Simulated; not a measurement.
# K4Mn2Se4O12, PBE +U: a self-consistent calculation at fixed positions

Program: an electronic-structure code (development build), plane waves with its own PAW datasets. The cell is a slab in vacuum. It was generated, and needn't be a real material.

## Input

Lengths are in Å, energies in eV and positions fractional. Keys for the starting density, mixing and convergence are left out.

```yaml
crystal:
  lattice:
    - [5.562021, 0.0, 0.0]
    - [2.76891, 4.83676, 0.0]
    - [0.0, 0.0, 28.15644584]
  atoms:
    - { symbol: K, position: [0.154889, 0.178457, 0.30188469], spin: 0.0 }
    - { symbol: K, position: [0.799719, 0.845831, 0.52882297], spin: 0.0 }
    - { symbol: K, position: [0.485797, 0.506887, 0.48956564], spin: 0.0 }
    - { symbol: K, position: [0.188884, 0.147798, 0.69811531], spin: 0.0 }
    - { symbol: Mn, position: [0.833421, 0.825121, 0.39611813], spin: 4.5 }
    - { symbol: Mn, position: [0.497548, 0.513188, 0.60440861], spin: -4.5 }
    - { symbol: Se, position: [0.495885, 0.507098, 0.36453535], spin: 0.0 }
    - { symbol: Se, position: [0.177026, 0.182008, 0.59317267], spin: 0.0 }
    - { symbol: Se, position: [0.184573, 0.222048, 0.42299363], spin: 0.0 }
    - { symbol: Se, position: [0.857317, 0.834019, 0.63790517], spin: 0.0 }
    - { symbol: O, position: [0.683097, 0.194119, 0.33906078], spin: 0.0 }
    - { symbol: O, position: [0.35135, 0.830001, 0.56544105], spin: 0.0 }
    - { symbol: O, position: [0.612508, 0.703378, 0.34827037], spin: 0.0 }
    - { symbol: O, position: [0.341932, 0.340278, 0.56291854], spin: 0.0 }
    - { symbol: O, position: [0.199034, 0.66419, 0.34597232], spin: 0.0 }
    - { symbol: O, position: [0.844858, 0.350248, 0.56738262], spin: 0.0 }
    - { symbol: O, position: [0.000843, 0.503923, 0.44742236], spin: 0.0 }
    - { symbol: O, position: [0.710609, 0.138946, 0.65779616], spin: 0.0 }
    - { symbol: O, position: [0.473544, 0.040556, 0.44030791], spin: 0.0 }
    - { symbol: O, position: [0.140932, 0.687181, 0.65677187], spin: 0.0 }
    - { symbol: O, position: [0.993214, 0.061103, 0.44305904], spin: 0.0 }
    - { symbol: O, position: [0.736435, 0.660318, 0.65729235], spin: 0.0 }
kpoints:
  mp_grid: { grid: [4, 4, 1], shift: [0.5, 0.0, 0.0] }
magnetization:
  spin_polarized: true
scf:
  occupations: { method: fermi_dirac }
hamiltonian:
  pseudopotentials: { kind: paw }
  xc: pbe
  hubbard:
    projectors: all-electron-ortho-atomic
    sites: [{ species: Mn, l: d, u_eff: 2.79 }]
efield:
  axis: 3
  dipole_correction: true
  amplitude: -0.237
basis:
  ecutwfc: 420
```

## Result

- Free energy: -42623.4937 eV per cell, -1937.4315 eV per atom (its zero depends on the PAW datasets)
- Energy extrapolated to zero smearing: -42623.4795 eV per cell
- Valence electrons: 202
- k-points at the start of the run: 8
- Spin: collinear

Electrons near each atom are the smooth valence density's integral over a sphere (radii in Å: K 1.40, Mn 1.40, Se 1.40, O 0.95). The spheres may overlap, only waves up to 11 Å⁻¹ are summed, and the values aren't ionic charges. The spin moments are the program's own, from other spheres that don't overlap.

| Atom | Electrons | Spin moment, μB |
|---|---|---|
| K 1 | 7.81 | 0.00 |
| K 2 | 7.87 | 0.00 |
| K 3 | 7.87 | 0.00 |
| K 4 | 7.82 | 0.00 |
| Mn 5 | 13.97 | 4.18 |
| Mn 6 | 14.65 | -3.82 |
| Se 7 | 18.20 | 0.00 |
| Se 8 | 15.99 | -0.03 |
| Se 9 | 18.27 | 0.00 |
| Se 10 | 19.34 | 0.00 |
| O 11 | 5.75 | 0.02 |
| O 12 | 5.69 | -0.04 |
| O 13 | 5.91 | 0.02 |
| O 14 | 5.73 | -0.04 |
| O 15 | 6.00 | 0.02 |
| O 16 | 5.73 | -0.03 |
| O 17 | 5.99 | 0.02 |
| O 18 | 5.91 | -0.02 |
| O 19 | 6.08 | 0.02 |
| O 20 | 6.14 | -0.02 |
| O 21 | 5.67 | 0.02 |
| O 22 | 6.00 | -0.02 |

Long-wave Fourier components of the smooth valence density, as its integral over the cell times exp(-iG·r), in electrons:

| h k l | d, Å | Re | Im |
|---|---|---|---|
| 0 0 1 | 28.156 | -149 | 3.67 |
| 0 0 2 | 14.078 | 32.9 | -4.64 |
| 0 0 3 | 9.386 | 56.4 | 2.44 |
| 0 0 4 | 7.039 | -72.5 | 1.49 |
| 0 0 5 | 5.631 | 39.3 | -4.95 |
| 0 1 0 | 4.837 | -4.11 | -3.66 |
| 1 0 0 | 4.827 | 0.95 | -4.37 |
| 1 1 0 | 4.817 | -6.42 | 0.99 |
| 0 1 1 | 4.767 | 1.39 | 8.20 |
| 0 1 -1 | 4.767 | 8.49 | -2.55 |
| 1 0 1 | 4.758 | -1.58 | 10.4 |
| 1 0 -1 | 4.758 | 3.07 | -4.40 |
| 1 1 1 | 4.748 | 3.90 | -4.57 |
| 1 1 -1 | 4.748 | 8.06 | 1.64 |

This state isn't known to be the ground state.
